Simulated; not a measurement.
# Si2UOs2, PBE: a self-consistent calculation at fixed positions

Program: an electronic-structure code (development build), plane waves with its own PAW datasets. The cell matches entry 1537976 of the Crystallography Open Database, at 1.036 times its volume per atom.

## Input

Lengths are in Å, energies in eV and positions fractional. Keys for the starting density, mixing and convergence are left out.

```yaml
crystal:
  lattice:
    - [-2.0850814, 2.0850814, 4.88127805]
    - [2.0850814, -2.0850814, 4.88127805]
    - [2.0850814, 2.0850814, -4.88127805]
  atoms:
    - { symbol: Si, position: [0.375, 0.375, 0.0] }
    - { symbol: Si, position: [0.625, 0.625, 0.0] }
    - { symbol: U, position: [0.0, 0.0, 0.0] }
    - { symbol: Os, position: [0.75, 0.25, 0.5] }
    - { symbol: Os, position: [0.25, 0.75, 0.5] }
kpoints:
  mp_grid: { grid: [5, 5, 6], shift: [0.5, 0.5, 0.5] }
magnetization:
  spin_polarized: true
scf:
  occupations: { method: gaussian, width: 0.1603 }
hamiltonian:
  pseudopotentials: { kind: paw }
  xc: pbe
basis:
  ecutwfc: 420
```

## Result

- Free energy: -38133.8301 eV per cell, -7626.7660 eV per atom (its zero depends on the PAW datasets)
- Energy extrapolated to zero smearing: -38133.7993 eV per cell
- Valence electrons: 54
- k-points at the start of the run: 45
- Spin: collinear
- Total spin moment of the cell: about 1.6 μB

Electrons near each atom are the smooth valence density's integral over a sphere (radii in Å: Si 1.40, U 1.40, Os 1.40). The spheres may overlap, only waves up to 11 Å⁻¹ are summed, and the values aren't ionic charges. The spin moments are the program's own, from other spheres that don't overlap.

| Atom | Electrons | Spin moment, μB |
|---|---|---|
| Si 1 | 4.08 | -0.01 |
| Si 2 | 4.08 | -0.01 |
| U 3 | 10.80 | 1.73 |
| Os 4 | 15.11 | -0.12 |
| Os 5 | 15.11 | -0.12 |

Long-wave Fourier components of the smooth valence density, as the integral over the cell of the density times exp(-iG·r), in electrons:

| h k l | d, Å | Re | Im |
|---|---|---|---|
| 1 1 -1 | 4.881 | -16.1 | 0.00 |
| 0 1 0 | 3.835 | 5.01 | 0.00 |
| 0 1 -1 | 3.835 | 5.01 | 0.00 |
| 1 0 0 | 3.835 | 5.01 | 0.00 |
| 1 0 -1 | 3.835 | 5.01 | 0.00 |
| 0 0 1 | 2.949 | -10.6 | 0.00 |
| 1 -1 0 | 2.949 | -10.6 | 0.00 |
| 1 2 -2 | 2.566 | 4.91 | 0.00 |
| 1 2 -1 | 2.566 | 4.91 | 0.00 |
| 2 1 -2 | 2.566 | 4.91 | 0.00 |
| 2 1 -1 | 2.566 | 4.91 | 0.00 |
| 0 2 -1 | 2.524 | 18.6 | 0.00 |
| 1 1 0 | 2.524 | 18.6 | 0.00 |
| 1 1 -2 | 2.524 | 18.6 | 0.00 |

This state isn't known to be the ground state. An open f shell has many self-consistent states, and a run often ends in a higher one.
